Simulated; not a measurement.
# Gd3NIn, r2SCAN: a self-consistent calculation at fixed positions

Program: an electronic-structure code (development build), plane waves with its own PAW datasets. The cell matches entry 1533897 of the Crystallography Open Database, at 1.012 times its volume per atom.

## Input

Lengths are in Å, energies in eV and positions fractional. Keys for the starting density, mixing and convergence are left out.

```yaml
crystal:
  lattice:
    - [4.88244878, 0.0, 0.0]
    - [0.0, 4.88244878, 0.0]
    - [0.0, 0.0, 4.88244878]
  atoms:
    - { symbol: Gd, position: [0.5, 0.5, 0.0] }
    - { symbol: Gd, position: [0.0, 0.5, 0.5] }
    - { symbol: Gd, position: [0.5, 0.0, 0.5] }
    - { symbol: "N", position: [0.5, 0.5, 0.5] }
    - { symbol: In, position: [0.0, 0.0, 0.0] }
kpoints:
  mp_grid: { grid: [4, 4, 4], shift: [0.0, 0.0, 0.0] }
magnetization:
  spin_polarized: false
scf:
  occupations: { method: fermi_dirac }
  lower_state_search: standard
hamiltonian:
  pseudopotentials: { kind: paw }
  xc: r2scan
basis:
  ecutwfc: 500
```

## Result

- Free energy: -34016.4843 eV per cell, -6803.2969 eV per atom (its zero depends on the PAW datasets)
- Energy extrapolated to zero smearing: -34016.2439 eV per cell
- Valence electrons: 72
- k-points at the start of the run: 36 (the crystal's symmetry wasn't imposed)
- Spin: not polarised

Electrons near each atom are the smooth valence density's integral over a sphere (radii in Å: Gd 1.40, N 1.02, In 1.40). The spheres may overlap, only waves up to 11 Å⁻¹ are summed, and the values aren't ionic charges.

| Atom | Electrons |
|---|---|
| Gd 1 | 15.90 |
| Gd 2 | 15.90 |
| Gd 3 | 15.90 |
| N 4 | 4.89 |
| In 5 | 11.57 |

Long-wave Fourier components of the smooth valence density, as its integral over the cell times exp(-iG·r), in electrons:

| h k l | d, Å | Re | Im |
|---|---|---|---|
| 0 0 1 | 4.882 | -8.21 | 0.00 |
| 0 1 0 | 4.882 | -8.21 | 0.00 |
| 1 0 0 | 4.882 | -8.21 | 0.00 |
| 0 1 1 | 3.452 | 0.74 | 0.00 |
| 0 1 -1 | 3.452 | 0.71 | 0.00 |
| 1 0 1 | 3.452 | 0.74 | 0.00 |
| 1 0 -1 | 3.452 | 0.71 | 0.00 |
| 1 1 0 | 3.452 | 0.74 | 0.00 |
| 1 -1 0 | 3.452 | 0.71 | 0.00 |
| 1 1 1 | 2.819 | 33.6 | 0.00 |
| 1 1 -1 | 2.819 | 33.6 | 0.00 |
| 1 -1 1 | 2.819 | 33.6 | 0.00 |
| 1 -1 -1 | 2.819 | 33.6 | 0.00 |
| 0 0 2 | 2.441 | 34.9 | 0.00 |

This state isn't known to be the ground state.
